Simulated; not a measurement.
# La2Fe2O6, r2SCAN: a self-consistent calculation at fixed positions

Program: an electronic-structure code (development build), plane waves with its own PAW datasets. The cell is strained, with displaced atoms. It was generated, and needn't be a real material.

## Input

Lengths are in Å, energies in eV and positions fractional. Keys for the starting density, mixing and convergence are left out.

```yaml
crystal:
  lattice:
    - [2.864453, 1.690706, 4.601753]
    - [-2.978806, 1.70115, 4.668594]
    - [-0.048132, -3.263496, 4.589444]
  atoms:
    - { symbol: La, position: [0.291521, 0.233388, 0.254999] }
    - { symbol: La, position: [0.76855, 0.760257, 0.735643] }
    - { symbol: Fe, position: [0.975915, 0.01573, 0.995251] }
    - { symbol: Fe, position: [0.523711, 0.50443, 0.495937] }
    - { symbol: O, position: [0.327423, 0.168523, 0.756525] }
    - { symbol: O, position: [0.737283, 0.296851, 0.213246] }
    - { symbol: O, position: [0.212297, 0.744758, 0.279855] }
    - { symbol: O, position: [0.705952, 0.814456, 0.254694] }
    - { symbol: O, position: [0.240473, 0.704298, 0.800328] }
    - { symbol: O, position: [0.773989, 0.265177, 0.714892] }
kpoints:
  mp_grid: { grid: [4, 4, 4], shift: [0.5, 0.5, 0.0] }
magnetization:
  spin_polarized: false
scf:
  occupations: { method: fermi_dirac, width: 0.0463 }
  lower_state_search: "off"
hamiltonian:
  pseudopotentials: { kind: paw }
  xc: r2scan
basis:
  ecutwfc: 500
```

## Result

- Free energy: -24919.2965 eV per cell, -2491.9297 eV per atom (its zero depends on the PAW datasets)
- Energy extrapolated to zero smearing: -24919.2384 eV per cell
- Valence electrons: 90
- k-points at the start of the run: 32
- Spin: not polarised

Electrons near each atom are the smooth valence density's integral over a sphere (radii in Å: La 1.40, Fe 1.40, O 0.95). The spheres may overlap, only waves up to 11 Å⁻¹ are summed, and the values aren't ionic charges.

| Atom | Electrons |
|---|---|
| La 1 | 8.02 |
| La 2 | 8.01 |
| Fe 3 | 15.95 |
| Fe 4 | 15.87 |
| O 5 | 5.61 |
| O 6 | 5.64 |
| O 7 | 5.60 |
| O 8 | 5.69 |
| O 9 | 5.61 |
| O 10 | 5.68 |

Long-wave Fourier components of the smooth valence density, as the integral over the cell of the density times exp(-iG·r), in electrons:

| h k l | d, Å | Re | Im |
|---|---|---|---|
| 0 1 0 | 4.782 | 2.11 | -0.61 |
| 1 0 0 | 4.709 | -3.06 | 4.66 |
| 0 0 1 | 4.642 | -0.01 | -0.14 |
| 1 1 1 | 4.618 | 2.04 | 2.91 |
| 0 1 1 | 4.089 | 23.2 | -1.02 |
| 1 1 0 | 4.068 | 23.6 | 1.77 |
| 1 0 1 | 4.020 | 23.1 | 0.90 |
| 1 -1 0 | 2.921 | 17.7 | -2.38 |
| 1 2 1 | 2.895 | 22.0 | -3.00 |
| 0 1 -1 | 2.881 | 20.4 | -2.10 |
| 1 0 -1 | 2.873 | 20.4 | -2.35 |
| 2 1 1 | 2.838 | 19.9 | -1.22 |
| 1 1 2 | 2.815 | 20.3 | -2.21 |
| 0 2 1 | 2.495 | 8.45 | -1.13 |

This state isn't known to be the ground state. Spin polarisation was switched off, and a magnetic state may lie much lower.
